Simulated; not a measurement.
# Na8Te4C8, r2SCAN: a self-consistent calculation at fixed positions

Program: an electronic-structure code (development build), plane waves with its own PAW datasets. The cell is disordered. It was generated, and needn't be a real material.

## Input

Lengths are in Å, energies in eV and positions fractional. Keys for the starting density, mixing and convergence are left out.

```yaml
crystal:
  lattice:
    - [6.548831, 0.635183, -0.902858]
    - [-0.347541, 9.05385, -0.935749]
    - [-0.862271, -0.178425, 7.820909]
  atoms:
    - { symbol: Na, position: [0.984123, 0.411514, 0.039036] }
    - { symbol: Na, position: [0.35435, 0.297447, 0.831476] }
    - { symbol: Na, position: [0.993403, 0.979805, 0.347855] }
    - { symbol: Na, position: [0.677495, 0.443743, 0.640279] }
    - { symbol: Na, position: [0.366379, 0.929133, 0.702252] }
    - { symbol: Na, position: [0.962205, 0.741893, 0.724471] }
    - { symbol: Na, position: [0.781418, 0.085172, 0.954214] }
    - { symbol: Na, position: [0.776061, 0.656402, 0.296853] }
    - { symbol: Te, position: [0.341579, 0.613702, 0.040777] }
    - { symbol: Te, position: [0.226149, 0.932195, 0.049427] }
    - { symbol: Te, position: [0.630738, 0.26062, 0.271039] }
    - { symbol: Te, position: [0.53824, 0.979724, 0.383877] }
    - { symbol: C, position: [0.613724, 0.877475, 0.090939] }
    - { symbol: C, position: [0.255333, 0.189013, 0.218555] }
    - { symbol: C, position: [0.971253, 0.037832, 0.687053] }
    - { symbol: C, position: [0.385514, 0.636433, 0.736017] }
    - { symbol: C, position: [0.963199, 0.233672, 0.563199] }
    - { symbol: C, position: [0.294799, 0.175604, 0.492157] }
    - { symbol: C, position: [0.188643, 0.575408, 0.404633] }
    - { symbol: C, position: [0.092731, 0.348886, 0.381187] }
kpoints:
  mp_grid: { grid: [3, 2, 3], shift: [0.0, 0.0, 0.5] }
magnetization:
  spin_polarized: false
scf:
  occupations: { method: fermi_dirac, width: 0.0117 }
  lower_state_search: "off"
hamiltonian:
  pseudopotentials: { kind: paw }
  xc: r2scan
basis:
  ecutwfc: 500
```

## Result

- Free energy: -41867.5522 eV per cell, -2093.3776 eV per atom (its zero depends on the PAW datasets)
- Energy extrapolated to zero smearing: -41867.5470 eV per cell
- Valence electrons: 168
- k-points at the start of the run: 10
- Spin: not polarised

Electrons near each atom are the smooth valence density's integral over a sphere (radii in Å: Na 1.40, Te 1.40, C 1.06). The spheres may overlap, only waves up to 11 Å⁻¹ are summed, and the values aren't ionic charges.

| Atom | Electrons |
|---|---|
| Na 1 | 8.21 |
| Na 2 | 8.19 |
| Na 3 | 8.28 |
| Na 4 | 8.21 |
| Na 5 | 8.26 |
| Na 6 | 8.20 |
| Na 7 | 8.27 |
| Na 8 | 8.23 |
| Te 9 | 14.01 |
| Te 10 | 14.06 |
| Te 11 | 13.99 |
| Te 12 | 14.02 |
| C 13 | 3.20 |
| C 14 | 3.23 |
| C 15 | 3.14 |
| C 16 | 3.10 |
| C 17 | 3.10 |
| C 18 | 3.20 |
| C 19 | 3.01 |
| C 20 | 3.07 |

Long-wave Fourier components of the smooth valence density, as its integral over the cell times exp(-iG·r), in electrons:

| h k l | d, Å | Re | Im |
|---|---|---|---|
| 0 1 0 | 9.034 | 18.5 | -3.98 |
| 0 0 1 | 7.587 | 8.02 | -18.5 |
| 1 0 0 | 6.432 | -10.7 | -9.11 |
| 0 1 -1 | 6.140 | 0.63 | 16.3 |
| 1 0 -1 | 5.612 | -9.18 | -25.9 |
| 0 1 1 | 5.527 | -13.1 | 0.48 |
| 1 1 0 | 5.351 | 8.90 | -1.01 |
| 1 -1 0 | 5.135 | -14.8 | -7.14 |
| 1 1 -1 | 5.038 | 15.9 | -5.70 |
| 1 -1 -1 | 4.536 | -8.85 | 3.29 |
| 0 2 0 | 4.517 | 13.9 | 4.83 |
| 1 0 1 | 4.413 | 11.8 | -12.9 |
| 0 2 -1 | 4.077 | 6.69 | 1.68 |
| 1 -1 1 | 4.016 | -2.47 | 21.6 |

This state isn't known to be the ground state.
